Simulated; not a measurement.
# Ga4NaSi2Ir2Tb, a composed functional: a self-consistent calculation at fixed positions

Program: an electronic-structure code (development build), plane waves with its own PAW datasets. The cell is a stack of two films. It was generated, and needn't be a real material.

## Input

Lengths are in Å, energies in eV and positions fractional. Keys for the starting density, mixing and convergence are left out.

```yaml
crystal:
  lattice:
    - [4.046817, 0.06148, -0.038525]
    - [2.108035, 5.677944, 0.097377]
    - [-0.078052, 0.171676, 8.414756]
  atoms:
    - { symbol: Ga, position: [0.738584, 0.352449, 0.417966] }
    - { symbol: Ga, position: [0.001491, 0.735524, 0.079071] }
    - { symbol: Na, position: [0.36957, 0.046352, 0.246268] }
    - { symbol: Ga, position: [0.671196, 0.480381, 0.130415] }
    - { symbol: Ga, position: [0.060078, 0.612805, 0.372053] }
    - { symbol: Si, position: [0.880836, 0.73473, 0.61251] }
    - { symbol: Si, position: [0.171179, 0.295222, 0.699196] }
    - { symbol: Ir, position: [0.759144, 0.109076, 0.769046] }
    - { symbol: Ir, position: [0.229166, 0.252067, 0.945995] }
    - { symbol: Tb, position: [0.480364, 0.665376, 0.838542] }
kpoints:
  mp_grid: { grid: [5, 3, 2], shift: [0.0, 0.0, 0.0] }
magnetization:
  spin_polarized: false
scf:
  occupations: { method: fermi_dirac }
  lower_state_search: "off"
hamiltonian:
  pseudopotentials: { kind: paw }
  xc: { exchange: { pbe: 0.79, slater: 0.21 }, correlation: lda }
basis:
  ecutwfc: 420
```

## Result

- Free energy: -51802.5332 eV per cell, -5180.2533 eV per atom (its zero depends on the PAW datasets)
- Energy extrapolated to zero smearing: -51802.0970 eV per cell
- Valence electrons: 122
- k-points at the start of the run: 16
- Spin: not polarised

Electrons near each atom are the smooth valence density's integral over a sphere (radii in Å: Ga 1.40, Na 1.40, Si 1.40, Ir 1.40, Tb 1.40). The spheres may overlap, only waves up to 11 Å⁻¹ are summed, and the values aren't ionic charges.

| Atom | Electrons |
|---|---|
| Ga 1 | 12.05 |
| Ga 2 | 12.19 |
| Na 3 | 8.33 |
| Ga 4 | 12.28 |
| Ga 5 | 12.36 |
| Si 6 | 3.53 |
| Si 7 | 4.30 |
| Ir 8 | 16.17 |
| Ir 9 | 16.24 |
| Tb 10 | 17.09 |

Long-wave Fourier components of the smooth valence density, as its integral over the cell times exp(-iG·r), in electrons:

| h k l | d, Å | Re | Im |
|---|---|---|---|
| 0 0 1 | 8.408 | 22.6 | 3.19 |
| 0 1 0 | 5.642 | -18.7 | -3.62 |
| 0 1 1 | 4.777 | 6.29 | 16.7 |
| 0 1 -1 | 4.597 | -4.64 | -10.0 |
| 0 0 2 | 4.204 | -7.48 | 20.5 |
| 1 1 0 | 3.845 | 3.93 | -0.70 |
| 1 0 0 | 3.771 | 0.17 | 8.03 |
| 1 1 -1 | 3.503 | -4.57 | -14.6 |
| 1 1 1 | 3.491 | -5.75 | 5.03 |
| 1 0 -1 | 3.483 | -4.62 | 0.20 |
| 0 1 2 | 3.440 | -7.87 | -8.04 |
| 1 0 1 | 3.400 | -8.85 | -21.6 |
| 0 1 -2 | 3.306 | -20.9 | 3.74 |
| 1 0 -2 | 2.853 | 5.69 | -1.04 |

This state isn't known to be the ground state.
